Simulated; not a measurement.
# Pt4Os, revPBE: a self-consistent calculation at fixed positions

Program: an electronic-structure code (development build), plane waves with its own PAW datasets. The cell is a crystal's, with a point defect. It was generated, and needn't be a real material.

## Input

Lengths are in Å, energies in eV and positions fractional. Keys for the starting density, mixing and convergence are left out.

```yaml
crystal:
  lattice:
    - [5.159379, 0.00905, 0.035859]
    - [-2.571852, 4.501934, -0.017275]
    - [0.028995, 0.000611, 4.171471]
  atoms:
    - { symbol: Pt, position: [0.515668, 0.522739, 0.409696] }
    - { symbol: Pt, position: [0.015057, 0.542052, 0.53458] }
    - { symbol: Pt, position: [0.346228, 0.660159, 0.93504] }
    - { symbol: Pt, position: [0.628834, 0.291983, 0.059803] }
    - { symbol: Os, position: [0.892688, 0.907031, 0.052159] }
kpoints:
  mp_grid: { grid: [4, 4, 4], shift: [0.0, 0.5, 0.0] }
magnetization:
  spin_polarized: false
scf:
  occupations: { method: fermi_dirac }
  lower_state_search: "off"
hamiltonian:
  pseudopotentials: { kind: paw }
  xc: revpbe
basis:
  ecutwfc: 420
```

## Result

- Free energy: -61517.3838 eV per cell, -12303.4768 eV per atom (its zero depends on the PAW datasets)
- Energy extrapolated to zero smearing: -61517.2592 eV per cell
- Valence electrons: 88
- k-points at the start of the run: 32
- Spin: not polarised

Electrons near each atom are the smooth valence density's integral over a sphere (radii in Å: Pt 1.40, Os 1.40). The spheres may overlap, only waves up to 11 Å⁻¹ are summed, and the values aren't ionic charges.

| Atom | Electrons |
|---|---|
| Pt 1 | 17.71 |
| Pt 2 | 17.21 |
| Pt 3 | 17.40 |
| Pt 4 | 17.34 |
| Os 5 | 14.53 |

Long-wave Fourier components of the smooth valence density, as its integral over the cell times exp(-iG·r), in electrons:

| h k l | d, Å | Re | Im |
|---|---|---|---|
| 0 1 0 | 4.506 | -28.7 | 10.8 |
| 1 0 0 | 4.484 | -8.27 | 6.33 |
| 1 -1 0 | 4.471 | -0.64 | 0.27 |
| 0 0 1 | 4.171 | 11.4 | -7.74 |
| 1 0 1 | 3.073 | 1.62 | 11.0 |
| 1 -1 1 | 3.068 | -5.75 | -8.12 |
| 0 1 1 | 3.062 | 12.8 | -0.84 |
| 0 1 -1 | 3.061 | 24.3 | -0.49 |
| 1 0 -1 | 3.036 | -16.6 | -1.59 |
| 1 -1 -1 | 3.032 | 7.25 | 13.4 |
| 1 1 0 | 2.600 | 20.0 | 12.4 |
| 1 -2 0 | 2.592 | 24.0 | -5.59 |
| 2 -1 0 | 2.579 | 4.99 | 5.25 |
| 0 2 0 | 2.253 | 6.45 | -3.18 |

This state isn't known to be the ground state.
